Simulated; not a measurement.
# Mn2Br6Cs2, r2SCAN: a self-consistent calculation at fixed positions

Program: an electronic-structure code (development build), plane waves with its own PAW datasets. The cell matches entry 1532232 of the Crystallography Open Database, at 1.014 times its volume per atom.

## Input

Lengths are in Å, energies in eV and positions fractional. Keys for the starting density, mixing and convergence are left out.

```yaml
crystal:
  lattice:
    - [3.826149, 6.627082, 0.0]
    - [-3.826149, 6.627082, 0.0]
    - [0.0, 0.0, 6.548349]
  atoms:
    - { symbol: Mn, position: [0.0, 0.0, 0.0] }
    - { symbol: Mn, position: [0.0, 0.0, 0.5] }
    - { symbol: Br, position: [0.153, 0.153, 0.25] }
    - { symbol: Br, position: [0.847, 0.306, 0.75] }
    - { symbol: Br, position: [0.694, 0.153, 0.25] }
    - { symbol: Br, position: [0.847, 0.847, 0.75] }
    - { symbol: Br, position: [0.153, 0.694, 0.25] }
    - { symbol: Br, position: [0.306, 0.847, 0.75] }
    - { symbol: Cs, position: [0.3333, 0.3334, 0.75] }
    - { symbol: Cs, position: [0.6666, 0.6667, 0.25] }
kpoints:
  mp_grid: { grid: [3, 3, 3], shift: [0.0, 0.0, 0.5] }
magnetization:
  spin_polarized: false
scf:
  occupations: { method: gaussian, width: 0.0109 }
  lower_state_search: "off"
hamiltonian:
  pseudopotentials: { kind: paw }
  xc: r2scan
basis:
  ecutwfc: 500
```

## Result

- Free energy: -35946.3233 eV per cell, -3594.6323 eV per atom (its zero depends on the PAW datasets)
- Energy extrapolated to zero smearing: -35946.3221 eV per cell
- Valence electrons: 90
- k-points at the start of the run: 8
- Spin: not polarised

Electrons near each atom are the smooth valence density's integral over a sphere (radii in Å: Mn 1.40, Br 1.40, Cs 1.40). The spheres may overlap, only waves up to 11 Å⁻¹ are summed, and the values aren't ionic charges.

| Atom | Electrons |
|---|---|
| Mn 1 | 14.14 |
| Mn 2 | 14.14 |
| Br 3 | 6.12 |
| Br 4 | 6.12 |
| Br 5 | 6.12 |
| Br 6 | 6.12 |
| Br 7 | 6.12 |
| Br 8 | 6.12 |
| Cs 9 | 6.67 |
| Cs 10 | 6.67 |

Long-wave Fourier components of the smooth valence density, as its integral over the cell times exp(-iG·r), in electrons:

| h k l | d, Å | Re | Im |
|---|---|---|---|
| 1 0 0 | 6.627 | 29.9 | 0.00 |
| 0 1 0 | 6.627 | 29.9 | 0.00 |
| 1 1 0 | 6.627 | 29.9 | 0.00 |
| 0 1 1 | 4.658 | 2.51 | 0.00 |
| 0 1 -1 | 4.658 | -2.51 | 0.00 |
| 1 0 1 | 4.658 | 2.51 | 0.00 |
| 1 0 -1 | 4.658 | -2.51 | 0.00 |
| 1 1 1 | 4.658 | -2.52 | 0.00 |
| 1 1 -1 | 4.658 | 2.52 | 0.00 |
| 1 -1 0 | 3.826 | 24.4 | 0.01 |
| 2 1 0 | 3.826 | 24.4 | 0.00 |
| 1 2 0 | 3.826 | 24.4 | 0.00 |
| 2 0 0 | 3.313 | 8.43 | 0.00 |
| 0 2 0 | 3.313 | 8.43 | 0.00 |

This state isn't known to be the ground state.
